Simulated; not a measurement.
# Pb2Gd, PBE: a self-consistent calculation at fixed positions

Program: an electronic-structure code (development build), plane waves with its own PAW datasets. The system is an isolated atom, molecule or cluster in a periodic box.

## Input

Lengths are in Å, energies in eV and positions fractional. Keys for the starting density, mixing and convergence are left out.

```yaml
crystal:
  lattice:
    - [9.233711, 0.0, 0.0]
    - [0.0, 10.441612, 0.0]
    - [0.0, 0.0, 10.346492]
  atoms:
    - { symbol: Pb, position: [0.590149798, 0.637561874, 0.610942918] }
    - { symbol: Gd, position: [0.425869856, 0.362438126, 0.634229815], spin: 7 }
    - { symbol: Pb, position: [0.409850202, 0.526322253, 0.365770185] }
kpoints:
  mp_grid: { grid: [1, 1, 1], shift: [0.0, 0.0, 0.0] }
magnetization:
  spin_polarized: true
scf:
  occupations: { method: fermi_dirac }
hamiltonian:
  pseudopotentials: { kind: paw }
  xc: pbe
total_charge: -1
basis:
  ecutwfc: 420
```

## Result

- Free energy: -33142.0589 eV per cell, -11047.3530 eV per atom (its zero depends on the PAW datasets)
- Energy extrapolated to zero smearing: -33141.9376 eV per cell
- Valence electrons: 47
- k-points at the start of the run: 1
- Spin: collinear
- Total spin moment of the cell: about 8.4 μB

Electrons near each atom are the smooth valence density's integral over a sphere (radii in Å: Pb 1.40, Gd 1.40). The spheres may overlap, only waves up to 11 Å⁻¹ are summed, and the values aren't ionic charges. The spin moments are the program's own, from other spheres that don't overlap.

| Atom | Electrons | Spin moment, μB |
|---|---|---|
| Pb 1 | 11.96 | 0.15 |
| Gd 2 | 15.67 | 7.08 |
| Pb 3 | 11.96 | 0.12 |

Long-wave Fourier components of the smooth valence density, as its integral over the cell times exp(-iG·r), in electrons:

| h k l | d, Å | Re | Im |
|---|---|---|---|
| 0 1 0 | 10.442 | -32.9 | -0.45 |
| 0 0 1 | 10.347 | -30.4 | 11.2 |
| 1 0 0 | 9.234 | -37.1 | -7.45 |
| 0 1 1 | 7.349 | 25.8 | -4.30 |
| 0 1 -1 | 7.349 | 17.0 | 3.07 |
| 1 1 0 | 6.917 | 16.9 | 7.82 |
| 1 -1 0 | 6.917 | 35.4 | 5.79 |
| 1 0 1 | 6.889 | 20.3 | -5.37 |
| 1 0 -1 | 6.889 | 28.2 | 13.4 |
| 1 1 1 | 5.750 | -10.8 | -8.09 |
| 1 1 -1 | 5.750 | -10.8 | 0.38 |
| 1 -1 1 | 5.750 | -15.5 | 7.00 |
| 1 -1 -1 | 5.750 | -31.2 | -14.8 |
| 0 2 0 | 5.221 | 6.64 | -0.36 |

This state isn't known to be the ground state.
